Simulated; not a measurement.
# Cl2B2N2H9, a composed functional: a self-consistent calculation at fixed positions

Program: an electronic-structure code (development build), plane waves with its own PAW datasets. The cell is a crystal's, with a point defect. It was generated, and needn't be a real material.

## Input

Lengths are in Å, energies in eV and positions fractional. Keys for the starting density, mixing and convergence are left out.

```yaml
crystal:
  lattice:
    - [3.43634, 3.033973, 0.055657]
    - [3.446958, -3.045989, 0.085902]
    - [-0.175106, 0.042339, -8.151433]
  atoms:
    - { symbol: Cl, position: [0.645869, 0.375188, 0.149542] }
    - { symbol: Cl, position: [0.338077, 0.654553, 0.658273] }
    - { symbol: B, position: [0.851926, 0.140385, 0.968365] }
    - { symbol: B, position: [0.155626, 0.842249, 0.479768] }
    - { symbol: "N", position: [0.086362, 0.893992, 0.044374] }
    - { symbol: "N", position: [0.889434, 0.091151, 0.546702] }
    - { symbol: H, position: [0.968869, 0.325987, 0.913758] }
    - { symbol: H, position: [0.034432, 0.66211, 0.407826] }
    - { symbol: H, position: [0.712998, 0.044638, 0.921231] }
    - { symbol: H, position: [0.332433, 0.970782, 0.400841] }
    - { symbol: H, position: [0.208808, 0.780258, 0.954052] }
    - { symbol: H, position: [0.811426, 0.226722, 0.451137] }
    - { symbol: H, position: [0.011127, 0.239034, 0.60513] }
    - { symbol: H, position: [0.246636, 0.001794, 0.112738] }
    - { symbol: H, position: [0.730449, 0.02025, 0.61768] }
kpoints:
  mp_grid: { grid: [4, 4, 3], shift: [0.0, 0.0, 0.5] }
magnetization:
  spin_polarized: false
scf:
  occupations: { method: gaussian, width: 0.0284 }
  lower_state_search: "off"
hamiltonian:
  pseudopotentials: { kind: paw }
  xc: { exchange: r2scan, correlation: pbe }
total_charge: -2
basis:
  ecutwfc: 500
```

## Result

- Free energy: -3392.2870 eV per cell, -226.1525 eV per atom (its zero depends on the PAW datasets)
- Energy extrapolated to zero smearing: -3392.2866 eV per cell
- Valence electrons: 41
- k-points at the start of the run: 26
- Spin: not polarised

Electrons near each atom are the smooth valence density's integral over a sphere (radii in Å: Cl 1.28, B 1.15, N 1.02, H 0.66). The spheres may overlap, only waves up to 11 Å⁻¹ are summed, and the values aren't ionic charges.

| Atom | Electrons |
|---|---|
| Cl 1 | 6.37 |
| Cl 2 | 6.44 |
| B 3 | 3.98 |
| B 4 | 3.58 |
| N 5 | 5.38 |
| N 6 | 5.59 |
| H 7 | 0.85 |
| H 8 | 0.83 |
| H 9 | 1.13 |
| H 10 | 0.77 |
| H 11 | 0.97 |
| H 12 | 0.91 |
| H 13 | 0.96 |
| H 14 | 0.90 |
| H 15 | 0.93 |

Long-wave Fourier components of the smooth valence density, as its integral over the cell times exp(-iG·r), in electrons:

| h k l | d, Å | Re | Im |
|---|---|---|---|
| 0 0 1 | 8.146 | -0.19 | 0.79 |
| 0 1 0 | 4.563 | 5.38 | 0.20 |
| 1 0 0 | 4.548 | 5.76 | 0.13 |
| 0 0 2 | 4.073 | 10.1 | -10.6 |
| 0 1 -1 | 4.042 | 2.66 | -3.01 |
| 1 0 -1 | 4.006 | -3.20 | 1.69 |
| 1 0 1 | 3.937 | 2.89 | 2.96 |
| 0 1 1 | 3.922 | -3.24 | -1.43 |
| 1 1 0 | 3.439 | 19.5 | 0.06 |
| 1 1 -1 | 3.217 | 1.52 | -0.86 |
| 1 1 1 | 3.122 | -0.32 | -0.15 |
| 0 1 -2 | 3.093 | 8.58 | -1.83 |
| 1 0 -2 | 3.065 | 8.60 | -1.17 |
| 1 -1 0 | 3.040 | -3.52 | 0.38 |

This state isn't known to be the ground state.
